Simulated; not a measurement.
# Cr4F12, PBE: a self-consistent calculation at fixed positions

Program: an electronic-structure code (development build), plane waves with its own PAW datasets. The cell matches entry 2102653 of the Crystallography Open Database, at 1.024 times its volume per atom.

## Input

Lengths are in Å, energies in eV and positions fractional. Keys for the starting density, mixing and convergence are left out.

```yaml
crystal:
  lattice:
    - [2.47491788, -1.4288964, 8.88952441]
    - [-2.47491788, 1.4288964, 4.44476221]
    - [2.47491788, 4.28668921, 0.0]
  atoms:
    - { symbol: Cr, position: [0.0, 0.0, 0.0] }
    - { symbol: Cr, position: [0.5, 0.0, 0.5] }
    - { symbol: Cr, position: [0.0, 0.5, 0.5] }
    - { symbol: Cr, position: [0.5, 0.5, 0.0] }
    - { symbol: F, position: [0.06355, 0.6229, 0.81355] }
    - { symbol: F, position: [0.56355, 0.6229, 0.31355] }
    - { symbol: F, position: [0.43645, 0.8771, 0.81355] }
    - { symbol: F, position: [0.93645, 0.8771, 0.31355] }
    - { symbol: F, position: [0.25, 0.25, 0.3729] }
    - { symbol: F, position: [0.75, 0.25, 0.8729] }
    - { symbol: F, position: [0.43645, 0.3771, 0.68645] }
    - { symbol: F, position: [0.93645, 0.3771, 0.18645] }
    - { symbol: F, position: [0.06355, 0.1229, 0.68645] }
    - { symbol: F, position: [0.56355, 0.1229, 0.18645] }
    - { symbol: F, position: [0.25, 0.75, 0.1271] }
    - { symbol: F, position: [0.75, 0.75, 0.6271] }
kpoints:
  mp_grid: { grid: [3, 5, 4], shift: [0.5, 0.5, 0.0] }
magnetization:
  spin_polarized: true
scf:
  occupations: { method: gaussian, width: 0.0176 }
hamiltonian:
  pseudopotentials: { kind: paw }
  xc: pbe
basis:
  ecutwfc: 420
```

## Result

- Free energy: -23220.3722 eV per cell, -1451.2733 eV per atom (its zero depends on the PAW datasets)
- Energy extrapolated to zero smearing: -23220.3722 eV per cell
- Valence electrons: 140
- k-points at the start of the run: 31 (the crystal's symmetry wasn't imposed)
- Spin: collinear
- Total spin moment of the cell: about 0.0 μB

Electrons near each atom are the smooth valence density's integral over a sphere (radii in Å: Cr 1.40, F 0.96). The spheres may overlap, only waves up to 11 Å⁻¹ are summed, and the values aren't ionic charges. The spin moments are the program's own, from other spheres that don't overlap.

| Atom | Electrons | Spin moment, μB |
|---|---|---|
| Cr 1 | 14.18 | -2.36 |
| Cr 2 | 14.18 | 2.36 |
| Cr 3 | 14.18 | -2.36 |
| Cr 4 | 14.18 | 2.36 |
| F 5 | 6.75 | -0.03 |
| F 6 | 6.75 | 0.03 |
| F 7 | 6.75 | 0.03 |
| F 8 | 6.75 | -0.03 |
| F 9 | 6.75 | 0.00 |
| F 10 | 6.75 | 0.00 |
| F 11 | 6.75 | 0.03 |
| F 12 | 6.75 | -0.03 |
| F 13 | 6.75 | -0.03 |
| F 14 | 6.75 | 0.03 |
| F 15 | 6.75 | 0.00 |
| F 16 | 6.75 | 0.00 |

Long-wave Fourier components of the smooth valence density, as its integral over the cell times exp(-iG·r), in electrons:

| h k l | d, Å | Re | Im |
|---|---|---|---|
| 1 1 1 | 3.606 | 49.8 | 0.00 |
| 1 1 -1 | 3.606 | 49.8 | 0.00 |
| 2 0 0 | 3.606 | 49.8 | 0.00 |
| 3 1 -1 | 2.631 | 25.7 | 0.00 |
| 2 2 0 | 2.631 | 25.7 | 0.00 |
| 3 1 1 | 2.631 | 25.7 | 0.00 |
| 0 0 2 | 2.475 | 4.83 | 0.00 |
| 1 -1 -1 | 2.475 | 4.82 | 0.00 |
| 1 -1 1 | 2.475 | 4.82 | 0.00 |
| 4 2 0 | 2.222 | -23.6 | 0.00 |
| 2 1 -2 | 2.162 | 42.0 | 0.00 |
| 2 1 2 | 2.162 | -42.0 | 0.00 |
| 1 2 1 | 2.162 | 42.0 | 0.00 |
| 3 0 -1 | 2.162 | -42.0 | 0.00 |

A later search on this cell and these settings reached a state 1.8 meV per atom lower, so the state above isn't the ground state.
